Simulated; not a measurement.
# O4Zr2, PBE: a self-consistent calculation at fixed positions

Program: an electronic-structure code (development build), plane waves with its own PAW datasets. The cell is strained, with displaced atoms. It was generated, and needn't be a real material.

## Input

Lengths are in Å, energies in eV and positions fractional. Keys for the starting density, mixing and convergence are left out.

```yaml
crystal:
  lattice:
    - [3.56728063, -0.03902304, 0.04361891]
    - [-0.03902304, 3.54482662, 0.03546175]
    - [0.06293114, 0.05116241, 5.19261459]
  atoms:
    - { symbol: O, position: [0.99079717, 0.51223223, 0.04522614] }
    - { symbol: O, position: [0.99128402, 0.51076708, 0.54916108] }
    - { symbol: O, position: [0.47888225, 0.00503862, 0.44979548] }
    - { symbol: O, position: [0.47635132, 0.99821462, 0.95094084] }
    - { symbol: Zr, position: [0.99309846, 0.98948769, 0.00230074] }
    - { symbol: Zr, position: [0.50117305, 0.5006306, 0.49953753] }
kpoints:
  mp_grid: { grid: [5, 5, 4], shift: [0.0, 0.5, 0.0] }
magnetization:
  spin_polarized: false
scf:
  occupations: { method: fermi_dirac }
  lower_state_search: "off"
hamiltonian:
  pseudopotentials: { kind: paw }
  xc: pbe
basis:
  ecutwfc: 420
```

## Result

- Free energy: -10636.9070 eV per cell, -1772.8178 eV per atom (its zero depends on the PAW datasets)
- Energy extrapolated to zero smearing: -10636.9070 eV per cell
- Valence electrons: 48
- k-points at the start of the run: 51
- Spin: not polarised

Electrons near each atom are the smooth valence density's integral over a sphere (radii in Å: O 0.95, Zr 1.40). The spheres may overlap, only waves up to 11 Å⁻¹ are summed, and the values aren't ionic charges.

| Atom | Electrons |
|---|---|
| O 1 | 6.09 |
| O 2 | 6.04 |
| O 3 | 6.05 |
| O 4 | 6.05 |
| Zr 5 | 12.29 |
| Zr 6 | 12.14 |

Long-wave Fourier components of the smooth valence density, as its integral over the cell times exp(-iG·r), in electrons:

| h k l | d, Å | Re | Im |
|---|---|---|---|
| 0 0 1 | 5.191 | 0.06 | -0.06 |
| 1 0 0 | 3.566 | 0.09 | -0.48 |
| 0 1 0 | 3.544 | 0.02 | 1.10 |
| 1 0 1 | 2.974 | 11.8 | 0.22 |
| 0 1 1 | 2.955 | 11.6 | 0.39 |
| 1 0 -1 | 2.906 | 11.5 | 0.07 |
| 0 1 -1 | 2.899 | 11.5 | 0.79 |
| 0 0 2 | 2.595 | 24.0 | 0.09 |
| 1 -1 0 | 2.542 | -6.48 | -2.41 |
| 1 1 0 | 2.486 | -6.56 | -0.45 |
| 1 -1 1 | 2.286 | -0.07 | -0.17 |
| 1 -1 -1 | 2.280 | 0.00 | 0.09 |
| 1 1 1 | 2.270 | 0.06 | 0.20 |
| 1 1 -1 | 2.215 | -0.11 | 0.41 |

This state isn't known to be the ground state.
